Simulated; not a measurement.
# S4CdBe2, PBE: a self-consistent calculation at fixed positions

Program: an electronic-structure code (development build), plane waves with its own PAW datasets. The cell is a known structure type with other elements put in, then strained and with its atoms displaced. It was generated, and needn't be a real material.

## Input

Lengths are in Å, energies in eV and positions fractional. Keys for the starting density, mixing and convergence are left out.

```yaml
crystal:
  lattice:
    - [0.051492, 5.29317, 0.046706]
    - [5.51584, 0.051492, -0.047886]
    - [2.828075, 2.629016, -4.991772]
  atoms:
    - { symbol: S, position: [0.348036, 0.37742, 0.732688] }
    - { symbol: S, position: [0.627221, 0.136125, 0.274249] }
    - { symbol: S, position: [0.886846, 0.866998, 0.742932] }
    - { symbol: S, position: [0.068896, 0.62599, 0.285172] }
    - { symbol: Cd, position: [0.479791, 0.488807, 0.016068] }
    - { symbol: Be, position: [0.722506, 0.21111, 0.525045] }
    - { symbol: Be, position: [0.981228, 0.006391, 0.002128] }
kpoints:
  mp_grid: { grid: [4, 4, 4], shift: [0.0, 0.5, 0.5] }
magnetization:
  spin_polarized: false
scf:
  occupations: { method: fermi_dirac, width: 0.0165 }
  lower_state_search: "off"
hamiltonian:
  pseudopotentials: { kind: paw }
  xc: pbe
basis:
  ecutwfc: 420
```

## Result

- Free energy: -12050.0017 eV per cell, -1721.4288 eV per atom (its zero depends on the PAW datasets)
- Energy extrapolated to zero smearing: -12049.9987 eV per cell
- Valence electrons: 48
- k-points at the start of the run: 32
- Spin: not polarised

Electrons near each atom are the smooth valence density's integral over a sphere (radii in Å: S 1.32, Cd 1.40, Be 1.31). The spheres may overlap, only waves up to 11 Å⁻¹ are summed, and the values aren't ionic charges.

| Atom | Electrons |
|---|---|
| S 1 | 5.21 |
| S 2 | 5.38 |
| S 3 | 5.26 |
| S 4 | 5.17 |
| Cd 5 | 19.01 |
| Be 6 | 1.97 |
| Be 7 | 1.72 |

Long-wave Fourier components of the smooth valence density, as its integral over the cell times exp(-iG·r), in electrons:

| h k l | d, Å | Re | Im |
|---|---|---|---|
| 0 0 1 | 4.990 | 14.5 | -1.40 |
| 0 1 1 | 4.864 | -15.8 | 1.58 |
| 0 1 0 | 4.791 | -15.7 | -2.29 |
| 1 0 0 | 4.710 | -13.9 | -0.32 |
| 1 0 1 | 4.641 | -13.8 | -1.28 |
| 1 1 1 | 3.856 | 15.2 | -0.14 |
| 1 -1 0 | 3.782 | 15.3 | -0.20 |
| 1 1 0 | 3.052 | 13.3 | 13.4 |
| 1 -1 -1 | 3.051 | 16.2 | -7.96 |
| 1 1 2 | 3.050 | 14.5 | -10.3 |
| 1 -1 1 | 2.978 | 13.6 | 9.50 |
| 0 1 2 | 2.871 | -12.8 | 1.34 |
| 1 0 -1 | 2.839 | -13.3 | -3.18 |
| 0 1 -1 | 2.826 | -12.0 | -1.83 |

This state isn't known to be the ground state.
